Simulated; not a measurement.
# Al2Sn2Mg3, r2SCAN: a self-consistent calculation at fixed positions

Program: an electronic-structure code (development build), plane waves with its own PAW datasets. The cell is a known structure type with other elements put in, at an estimated volume. It was generated, and needn't be a real material.

## Input

Lengths are in Å, energies in eV and positions fractional. Keys for the starting density, mixing and convergence are left out.

```yaml
crystal:
  lattice:
    - [0.0, 0.0, 4.609849]
    - [4.049263, 0.0, 0.0]
    - [2.024631, 9.093653, -2.304924]
  atoms:
    - { symbol: Al, position: [0.4378, 0.0622, 0.8756] }
    - { symbol: Al, position: [0.5622, 0.9378, 0.1244] }
    - { symbol: Sn, position: [0.3629, 0.6371, 0.7258] }
    - { symbol: Sn, position: [0.6371, 0.3629, 0.2742] }
    - { symbol: Mg, position: [0.0, 0.5, 0.0] }
    - { symbol: Mg, position: [0.1829, 0.8171, 0.3658] }
    - { symbol: Mg, position: [0.8171, 0.1829, 0.6342] }
kpoints:
  mp_grid: { grid: [4, 5, 2], shift: [0.0, 0.5, 0.0] }
magnetization:
  spin_polarized: false
scf:
  occupations: { method: fermi_dirac }
  lower_state_search: "off"
hamiltonian:
  pseudopotentials: { kind: paw }
  xc: r2scan
basis:
  ecutwfc: 500
```

## Result

- Free energy: -18935.6520 eV per cell, -2705.0931 eV per atom (its zero depends on the PAW datasets)
- Energy extrapolated to zero smearing: -18935.6106 eV per cell
- Valence electrons: 64
- k-points at the start of the run: 22
- Spin: not polarised

Electrons near each atom are the smooth valence density's integral over a sphere (radii in Å: Al 1.40, Sn 1.40, Mg 1.40). The spheres may overlap, only waves up to 11 Å⁻¹ are summed, and the values aren't ionic charges.

| Atom | Electrons |
|---|---|
| Al 1 | 2.44 |
| Al 2 | 2.44 |
| Sn 3 | 12.52 |
| Sn 4 | 12.52 |
| Mg 5 | 8.66 |
| Mg 6 | 8.68 |
| Mg 7 | 8.68 |

Long-wave Fourier components of the smooth valence density, as its integral over the cell times exp(-iG·r), in electrons:

| h k l | d, Å | Re | Im |
|---|---|---|---|
| 0 0 1 | 9.094 | -3.45 | 0.00 |
| 0 0 2 | 4.547 | -14.3 | 0.00 |
| 1 0 0 | 4.468 | -1.83 | 0.00 |
| 1 0 -1 | 4.468 | -1.82 | 0.00 |
| 0 1 0 | 3.953 | -12.2 | 0.00 |
| 0 1 1 | 3.953 | -12.2 | 0.00 |
| 1 0 -2 | 3.670 | 8.55 | 0.00 |
| 1 0 1 | 3.670 | 8.55 | 0.00 |
| 0 1 2 | 3.367 | -5.44 | 0.00 |
| 0 1 -1 | 3.367 | -5.42 | 0.00 |
| 1 -1 -1 | 3.042 | 22.5 | 0.00 |
| 1 1 0 | 3.042 | 22.5 | 0.00 |
| 0 0 3 | 3.031 | 25.3 | 0.00 |
| 1 1 1 | 2.885 | -19.1 | 0.00 |

This state isn't known to be the ground state.
